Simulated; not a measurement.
# F6VHf, r2SCAN +U with spin-orbit coupling: a self-consistent calculation at fixed positions

Program: an electronic-structure code (development build), plane waves with its own PAW datasets. The cell matches entry 1532184 of the Crystallography Open Database, at 1.026 times its volume per atom.

## Input

Lengths are in Å, energies in eV and positions fractional. Keys for the starting density, mixing and convergence are left out.

```yaml
crystal:
  lattice:
    - [0.0, 4.056221, 4.056221]
    - [4.056221, 0.0, 4.056221]
    - [4.056221, 4.056221, 0.0]
  atoms:
    - { symbol: F, position: [0.24491, 0.24491, 0.75509] }
    - { symbol: F, position: [0.75509, 0.75509, 0.24491] }
    - { symbol: F, position: [0.75509, 0.24491, 0.24491] }
    - { symbol: F, position: [0.24491, 0.75509, 0.75509] }
    - { symbol: F, position: [0.24491, 0.75509, 0.24491] }
    - { symbol: F, position: [0.75509, 0.24491, 0.75509] }
    - { symbol: V, position: [0.5, 0.5, 0.5], spin: 2, spin_axis: [0.70711, 0.70711, 0.0] }
    - { symbol: Hf, position: [0.0, 0.0, 0.0] }
kpoints:
  mp_grid: { grid: [4, 4, 4], shift: [0.0, 0.0, 0.0] }
magnetization:
  noncollinear: true
  spin_orbit: true
scf:
  occupations: { method: fermi_dirac, width: 0.0107 }
hamiltonian:
  pseudopotentials: { kind: paw_fr }
  xc: r2scan
  hubbard:
    projectors: all-electron-ortho-atomic
    sites: [{ species: V, l: d, u_eff: 4.98 }]
basis:
  ecutwfc: 500
```

## Result

- Free energy: -23492.9981 eV per cell, -2936.6248 eV per atom (its zero depends on the PAW datasets)
- Energy extrapolated to zero smearing: -23492.9981 eV per cell
- Valence electrons: 81
- k-points at the start of the run: 18
- Spin: spinor wavefunctions
- Total spin moment of the cell: about (2.1, 2.1, 0.0) μB

Electrons near each atom are the smooth valence density's integral over a sphere (radii in Å: F 0.96, V 1.40, Hf 1.40). The spheres may overlap, only waves up to 11 Å⁻¹ are summed, and the values aren't ionic charges. The spin moments are the program's own, under a smooth weight round each atom that overlaps its neighbours', so an atom can show some of a neighbour's spin and they needn't add up to the total.

| Atom | Electrons | Spin moment (x, y, z), μB |
|---|---|---|
| F 1 | 6.81 | 0.07, 0.07, 0.00 |
| F 2 | 6.81 | 0.07, 0.07, 0.00 |
| F 3 | 6.81 | 0.07, 0.07, 0.00 |
| F 4 | 6.81 | 0.07, 0.07, 0.00 |
| F 5 | 6.81 | 0.07, 0.07, 0.00 |
| F 6 | 6.81 | 0.07, 0.07, 0.00 |
| V 7 | 12.16 | 1.75, 1.75, 0.00 |
| Hf 8 | 24.54 | 0.01, 0.01, 0.00 |

Eigenvalues of the Hubbard occupation matrices (spin and orbital together):

- V 7 3d: 0.02 0.02 0.02 0.08 0.08 0.09 0.09 0.99 0.99 0.99

Long-wave Fourier components of the smooth valence density, as its integral over the cell times exp(-iG·r), in electrons:

| h k l | d, Å | Re | Im |
|---|---|---|---|
| 0 0 1 | 4.684 | 12.1 | 0.00 |
| 0 1 0 | 4.684 | 12.1 | 0.00 |
| 1 0 0 | 4.684 | 12.1 | 0.00 |
| 1 1 1 | 4.684 | 12.1 | 0.00 |
| 0 1 1 | 4.056 | 42.3 | 0.00 |
| 1 0 1 | 4.056 | 42.3 | 0.00 |
| 1 1 0 | 4.056 | 42.3 | 0.00 |
| 0 1 -1 | 2.868 | 14.2 | 0.00 |
| 1 0 -1 | 2.868 | 14.2 | 0.00 |
| 1 1 2 | 2.868 | 14.2 | 0.00 |
| 1 2 1 | 2.868 | 14.2 | 0.00 |
| 1 -1 0 | 2.868 | 14.2 | 0.00 |
| 2 1 1 | 2.868 | 14.2 | 0.00 |
| 0 1 2 | 2.446 | 7.46 | 0.00 |

This state isn't known to be the ground state.
